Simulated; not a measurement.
# AlCl6, PBE: a self-consistent calculation at fixed positions

Program: an electronic-structure code (development build), plane waves with its own PAW datasets. The system is an isolated atom, molecule or cluster in a periodic box.

## Input

Lengths are in Å, energies in eV and positions fractional. Keys for the starting density, mixing and convergence are left out.

```yaml
crystal:
  lattice:
    - [14.132891, 0.0, 0.0]
    - [0.0, 14.132891, 0.0]
    - [0.0, 0.0, 14.132891]
  atoms:
    - { symbol: Al, position: [0.5, 0.5, 0.5] }
    - { symbol: Cl, position: [0.642830673, 0.5, 0.5] }
    - { symbol: Cl, position: [0.5, 0.642830673, 0.5] }
    - { symbol: Cl, position: [0.357169327, 0.5, 0.5] }
    - { symbol: Cl, position: [0.5, 0.357169327, 0.5] }
    - { symbol: Cl, position: [0.5, 0.5, 0.642830673] }
    - { symbol: Cl, position: [0.5, 0.5, 0.357169327] }
kpoints:
  mp_grid: { grid: [1, 1, 1], shift: [0.0, 0.0, 0.0] }
magnetization:
  spin_polarized: false
scf:
  occupations: { method: fermi_dirac }
  lower_state_search: "off"
hamiltonian:
  pseudopotentials: { kind: paw }
  xc: pbe
total_charge: 1
basis:
  ecutwfc: 420
```

## Result

- Free energy: -7006.7171 eV per cell, -1000.9596 eV per atom (its zero depends on the PAW datasets)
- Energy extrapolated to zero smearing: -7006.5240 eV per cell
- Valence electrons: 44
- k-points at the start of the run: 1
- Spin: not polarised

Electrons near each atom are the smooth valence density's integral over a sphere (radii in Å: Al 1.40, Cl 1.28). The spheres may overlap, only waves up to 11 Å⁻¹ are summed, and the values aren't ionic charges.

| Atom | Electrons |
|---|---|
| Al 1 | 4.91 |
| Cl 2 | 6.13 |
| Cl 3 | 6.13 |
| Cl 4 | 6.13 |
| Cl 5 | 6.13 |
| Cl 6 | 6.13 |
| Cl 7 | 6.13 |

Long-wave Fourier components of the smooth valence density, as its integral over the cell times exp(-iG·r), in electrons:

| h k l | d, Å | Re | Im |
|---|---|---|---|
| 0 0 1 | 14.133 | -37.5 | 0.00 |
| 0 1 0 | 14.133 | -37.5 | 0.00 |
| 1 0 0 | 14.133 | -37.5 | 0.00 |
| 0 1 1 | 9.993 | 31.5 | 0.00 |
| 0 1 -1 | 9.993 | 31.5 | 0.00 |
| 1 0 1 | 9.993 | 31.5 | 0.00 |
| 1 0 -1 | 9.993 | 31.5 | 0.00 |
| 1 1 0 | 9.993 | 31.5 | 0.00 |
| 1 -1 0 | 9.993 | 31.5 | 0.00 |
| 1 1 1 | 8.160 | -25.8 | 0.00 |
| 1 1 -1 | 8.160 | -25.8 | 0.00 |
| 1 -1 1 | 8.160 | -25.8 | 0.00 |
| 1 -1 -1 | 8.160 | -25.8 | 0.00 |
| 0 0 2 | 7.066 | 23.7 | 0.00 |

This state isn't known to be the ground state.
